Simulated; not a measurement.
# N3, PBE: a self-consistent calculation at fixed positions

Program: an electronic-structure code (development build), plane waves with its own PAW datasets. The cell is a known structure type with other elements put in, then strained and with its atoms displaced. It was generated, and needn't be a real material.

## Input

Lengths are in Å, energies in eV and positions fractional. Keys for the starting density, mixing and convergence are left out.

```yaml
crystal:
  lattice:
    - [-0.067096, 2.410617, 2.263872]
    - [2.335028, 0.006504, 2.190272]
    - [2.270485, 2.272474, 0.071047]
  atoms:
    - { symbol: "N", position: [0.025001, 0.999918, 0.985821] }
    - { symbol: "N", position: [0.25591, 0.216182, 0.261422] }
    - { symbol: "N", position: [0.754616, 0.686352, 0.79464] }
kpoints:
  mp_grid: { grid: [7, 7, 7], shift: [0.0, 0.5, 0.0] }
magnetization:
  spin_polarized: false
scf:
  occupations: { method: fermi_dirac }
  lower_state_search: "off"
hamiltonian:
  pseudopotentials: { kind: paw }
  xc: pbe
basis:
  ecutwfc: 420
```

## Result

- Free energy: -1139.7902 eV per cell, -379.9301 eV per atom (its zero depends on the PAW datasets)
- Energy extrapolated to zero smearing: -1139.7632 eV per cell
- Valence electrons: 15
- k-points at the start of the run: 172
- Spin: not polarised

Electrons near each atom are the smooth valence density's integral over a sphere (radii in Å: N 1.02). The spheres may overlap, only waves up to 11 Å⁻¹ are summed, and the values aren't ionic charges.

| Atom | Electrons |
|---|---|
| N 1 | 4.42 |
| N 2 | 4.36 |
| N 3 | 4.35 |

Long-wave Fourier components of the smooth valence density, as its integral over the cell times exp(-iG·r), in electrons:

| h k l | d, Å | Re | Im |
|---|---|---|---|
| 1 0 0 | 2.744 | 2.82 | -0.43 |
| 1 1 1 | 2.646 | 2.75 | -0.17 |
| 0 1 0 | 2.626 | 2.28 | -0.09 |
| 0 0 1 | 2.534 | 3.22 | 0.09 |
| 0 1 1 | 2.333 | -2.42 | -0.41 |
| 1 0 1 | 2.332 | -2.33 | 0.81 |
| 1 1 0 | 2.188 | -2.13 | -1.49 |
| 1 -1 0 | 1.698 | 3.96 | -1.13 |
| 2 1 1 | 1.649 | 3.85 | -0.12 |
| 1 1 2 | 1.605 | 3.59 | -0.15 |
| 1 2 1 | 1.597 | 3.39 | 0.85 |
| 1 0 -1 | 1.595 | 3.49 | 0.04 |
| 0 1 -1 | 1.547 | 3.00 | 0.89 |
| 2 0 1 | 1.447 | 0.71 | -0.17 |

This state isn't known to be the ground state.
